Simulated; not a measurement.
# S6N4O4I, PBE: a self-consistent calculation at fixed positions

Program: an electronic-structure code (development build), plane waves with its own PAW datasets. The cell is a crystal's, with a point defect. It was generated, and needn't be a real material.

## Input

Lengths are in Å, energies in eV and positions fractional. Keys for the starting density, mixing and convergence are left out.

```yaml
crystal:
  lattice:
    - [-0.03849, 4.788524, -0.033093]
    - [8.478617, -2.463818, -0.0055]
    - [0.891677, 0.040976, -6.835548]
  atoms:
    - { symbol: S, position: [0.886878, 0.307417, 0.838714] }
    - { symbol: S, position: [0.564951, 0.699115, 0.576275] }
    - { symbol: S, position: [0.089845, 0.672462, 0.123487] }
    - { symbol: S, position: [0.42406, 0.291642, 0.359965] }
    - { symbol: "N", position: [0.678431, 0.120696, 0.791472] }
    - { symbol: "N", position: [0.590489, 0.861307, 0.719564] }
    - { symbol: "N", position: [0.318414, 0.873912, 0.231902] }
    - { symbol: "N", position: [0.423468, 0.148934, 0.279588] }
    - { symbol: O, position: [0.186477, 0.336941, 0.903285] }
    - { symbol: O, position: [0.907085, 0.639683, 0.618104] }
    - { symbol: O, position: [0.793971, 0.653265, 0.135922] }
    - { symbol: O, position: [0.172273, 0.35276, 0.402488] }
    - { symbol: S, position: [0.90943, 0.014457, 0.732766] }
    - { symbol: S, position: [0.091238, 0.991261, 0.282679] }
    - { symbol: I, position: [0.170256, 0.490254, 0.604178] }
kpoints:
  mp_grid: { grid: [4, 2, 3], shift: [0.0, 0.0, 0.5] }
magnetization:
  spin_polarized: true
scf:
  occupations: { method: fermi_dirac }
hamiltonian:
  pseudopotentials: { kind: paw }
  xc: pbe
total_charge: 1
basis:
  ecutwfc: 420
```

## Result

- Free energy: -16713.3368 eV per cell, -1114.2225 eV per atom (its zero depends on the PAW datasets)
- Energy extrapolated to zero smearing: -16713.2584 eV per cell
- Valence electrons: 96
- k-points at the start of the run: 14
- Spin: collinear, with every site's spin moment under 0.01 μB

Electrons near each atom are the smooth valence density's integral over a sphere (radii in Å: S 1.32, N 1.02, O 0.95, I 1.40). The spheres may overlap, only waves up to 11 Å⁻¹ are summed, and the values aren't ionic charges.

| Atom | Electrons |
|---|---|
| S 1 | 6.99 |
| S 2 | 5.66 |
| S 3 | 6.65 |
| S 4 | 7.38 |
| N 5 | 4.88 |
| N 6 | 4.76 |
| N 7 | 4.60 |
| N 8 | 5.24 |
| O 9 | 5.88 |
| O 10 | 5.55 |
| O 11 | 5.94 |
| O 12 | 5.97 |
| S 13 | 5.72 |
| S 14 | 5.55 |
| I 15 | 15.57 |

Long-wave Fourier components of the smooth valence density, as its integral over the cell times exp(-iG·r), in electrons:

| h k l | d, Å | Re | Im |
|---|---|---|---|
| 0 1 0 | 8.384 | -13.1 | -1.81 |
| 0 0 1 | 6.833 | -15.1 | 7.85 |
| 0 1 1 | 5.677 | 12.7 | -8.46 |
| 0 1 -1 | 4.984 | 8.04 | 6.65 |
| 1 -1 0 | 4.626 | -1.96 | 11.6 |
| 1 0 0 | 4.582 | 11.3 | -12.3 |
| 0 2 0 | 4.192 | 0.55 | 0.06 |
| 1 0 1 | 3.896 | -10.3 | 15.8 |
| 1 -1 -1 | 3.872 | 23.7 | -2.02 |
| 0 2 1 | 3.804 | -10.9 | 6.78 |
| 1 -1 1 | 3.790 | -26.9 | -14.6 |
| 1 0 -1 | 3.721 | 11.1 | 3.15 |
| 1 -2 0 | 3.669 | -7.59 | -7.89 |
| 1 1 0 | 3.604 | -23.2 | 11.4 |

This state isn't known to be the ground state.
